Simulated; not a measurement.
# NdSi2Co2, r2SCAN: a self-consistent calculation at fixed positions

Program: an electronic-structure code (development build), plane waves with its own PAW datasets. The cell is a known structure type with other elements put in, then strained and with its atoms displaced. It was generated, and needn't be a real material.

## Input

Lengths are in Å, energies in eV and positions fractional. Keys for the starting density, mixing and convergence are left out.

```yaml
crystal:
  lattice:
    - [0.079669, 4.077557, -0.037996]
    - [3.997988, 0.079669, 0.010725]
    - [2.025376, 2.126274, -5.111749]
  atoms:
    - { symbol: Nd, position: [0.952493, 0.035169, 0.974677] }
    - { symbol: Si, position: [0.38448, 0.372288, 0.220574] }
    - { symbol: Si, position: [0.598534, 0.688392, 0.771062] }
    - { symbol: Co, position: [0.692917, 0.28949, 0.487772] }
    - { symbol: Co, position: [0.241199, 0.744142, 0.482933] }
kpoints:
  mp_grid: { grid: [5, 5, 4], shift: [0.0, 0.0, 0.0] }
magnetization:
  spin_polarized: false
scf:
  occupations: { method: tetrahedron }
  lower_state_search: standard
hamiltonian:
  pseudopotentials: { kind: paw }
  xc: r2scan
basis:
  ecutwfc: 500
```

## Result

- Free energy: -18885.3930 eV per cell, -3777.0786 eV per atom (its zero depends on the PAW datasets)
- Valence electrons: 56
- k-points at the start of the run: 51
- Spin: not polarised

Electrons near each atom are the smooth valence density's integral over a sphere (radii in Å: Nd 1.40, Si 1.40, Co 1.39). The spheres may overlap, only waves up to 11 Å⁻¹ are summed, and the values aren't ionic charges.

| Atom | Electrons |
|---|---|
| Nd 1 | 11.59 |
| Si 2 | 3.69 |
| Si 3 | 3.62 |
| Co 4 | 16.72 |
| Co 5 | 16.68 |

Long-wave Fourier components of the smooth valence density, as its integral over the cell times exp(-iG·r), in electrons:

| h k l | d, Å | Re | Im |
|---|---|---|---|
| 0 0 1 | 5.097 | -19.2 | -1.12 |
| 1 0 1 | 3.808 | 8.50 | 4.69 |
| 1 0 0 | 3.759 | 0.98 | 1.47 |
| 0 1 0 | 3.728 | 2.25 | -1.03 |
| 0 1 1 | 3.713 | 9.41 | -0.03 |
| 1 1 1 | 2.911 | -16.5 | -3.59 |
| 1 -1 0 | 2.798 | -15.5 | -3.86 |
| 1 0 2 | 2.634 | 2.49 | 2.13 |
| 0 1 -1 | 2.596 | 8.70 | -2.74 |
| 1 0 -1 | 2.586 | 9.60 | 1.20 |
| 0 1 2 | 2.581 | 1.48 | 0.14 |
| 0 0 2 | 2.549 | 26.2 | 5.75 |
| 1 1 2 | 2.538 | 27.1 | 8.37 |
| 1 1 0 | 2.518 | 27.5 | 2.75 |

This state isn't known to be the ground state.
